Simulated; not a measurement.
# Cr12Ce2, PBEsol: a self-consistent calculation at fixed positions

Program: an electronic-structure code (development build), plane waves with its own PAW datasets. The cell is a known structure type with other elements put in, at an estimated volume. It was generated, and needn't be a real material.

## Input

Lengths are in Å, energies in eV and positions fractional. Keys for the starting density, mixing and convergence are left out.

```yaml
crystal:
  lattice:
    - [5.43393488, 0.0, 0.0]
    - [0.0, 5.43393488, 0.0]
    - [0.0, 0.0, 6.8977251]
  atoms:
    - { symbol: Cr, position: [0.0, 0.0, 0.161] }
    - { symbol: Cr, position: [0.0, 0.0, 0.839] }
    - { symbol: Cr, position: [0.5, 0.5, 0.839] }
    - { symbol: Cr, position: [0.5, 0.5, 0.161] }
    - { symbol: Cr, position: [0.6859, 0.1859, 0.348] }
    - { symbol: Cr, position: [0.8141, 0.6859, 0.348] }
    - { symbol: Cr, position: [0.3141, 0.8141, 0.348] }
    - { symbol: Cr, position: [0.1859, 0.3141, 0.348] }
    - { symbol: Cr, position: [0.6859, 0.8141, 0.652] }
    - { symbol: Cr, position: [0.8141, 0.3141, 0.652] }
    - { symbol: Cr, position: [0.3141, 0.1859, 0.652] }
    - { symbol: Cr, position: [0.1859, 0.6859, 0.652] }
    - { symbol: Ce, position: [0.0, 0.5, 0.0] }
    - { symbol: Ce, position: [0.5, 0.0, 0.0] }
kpoints:
  mp_grid: { grid: [4, 4, 3], shift: [0.5, 0.5, 0.0] }
magnetization:
  spin_polarized: false
scf:
  occupations: { method: fermi_dirac }
  lower_state_search: "off"
hamiltonian:
  pseudopotentials: { kind: paw }
  xc: pbesol
basis:
  ecutwfc: 420
```

## Result

- Free energy: -53151.3029 eV per cell, -3796.5216 eV per atom (its zero depends on the PAW datasets)
- Energy extrapolated to zero smearing: -53151.0057 eV per cell
- Valence electrons: 192
- k-points at the start of the run: 6
- Spin: not polarised

Electrons near each atom are the smooth valence density's integral over a sphere (radii in Å: Cr 1.40, Ce 1.40). The spheres may overlap, only waves up to 11 Å⁻¹ are summed, and the values aren't ionic charges.

| Atom | Electrons |
|---|---|
| Cr 1 | 14.10 |
| Cr 2 | 14.10 |
| Cr 3 | 14.10 |
| Cr 4 | 14.10 |
| Cr 5 | 13.68 |
| Cr 6 | 13.68 |
| Cr 7 | 13.68 |
| Cr 8 | 13.68 |
| Cr 9 | 13.68 |
| Cr 10 | 13.68 |
| Cr 11 | 13.68 |
| Cr 12 | 13.68 |
| Ce 13 | 9.70 |
| Ce 14 | 9.70 |

Long-wave Fourier components of the smooth valence density, as its integral over the cell times exp(-iG·r), in electrons:

| h k l | d, Å | Re | Im |
|---|---|---|---|
| 0 0 1 | 6.898 | -12.4 | 0.00 |
| 1 1 0 | 3.842 | 17.1 | 0.00 |
| 1 -1 0 | 3.842 | 17.1 | 0.00 |
| 0 0 2 | 3.449 | -33.9 | 0.00 |
| 1 1 1 | 3.357 | 17.5 | 0.00 |
| 1 1 -1 | 3.357 | 17.5 | 0.00 |
| 1 -1 1 | 3.357 | 17.5 | 0.00 |
| 1 -1 -1 | 3.357 | 17.5 | 0.00 |
| 0 2 0 | 2.717 | -5.89 | 0.00 |
| 2 0 0 | 2.717 | -5.89 | 0.00 |
| 1 1 2 | 2.567 | -17.9 | 0.00 |
| 1 1 -2 | 2.567 | -17.9 | 0.00 |
| 1 -1 2 | 2.567 | -17.9 | 0.00 |
| 1 -1 -2 | 2.567 | -17.9 | 0.00 |

This state isn't known to be the ground state.
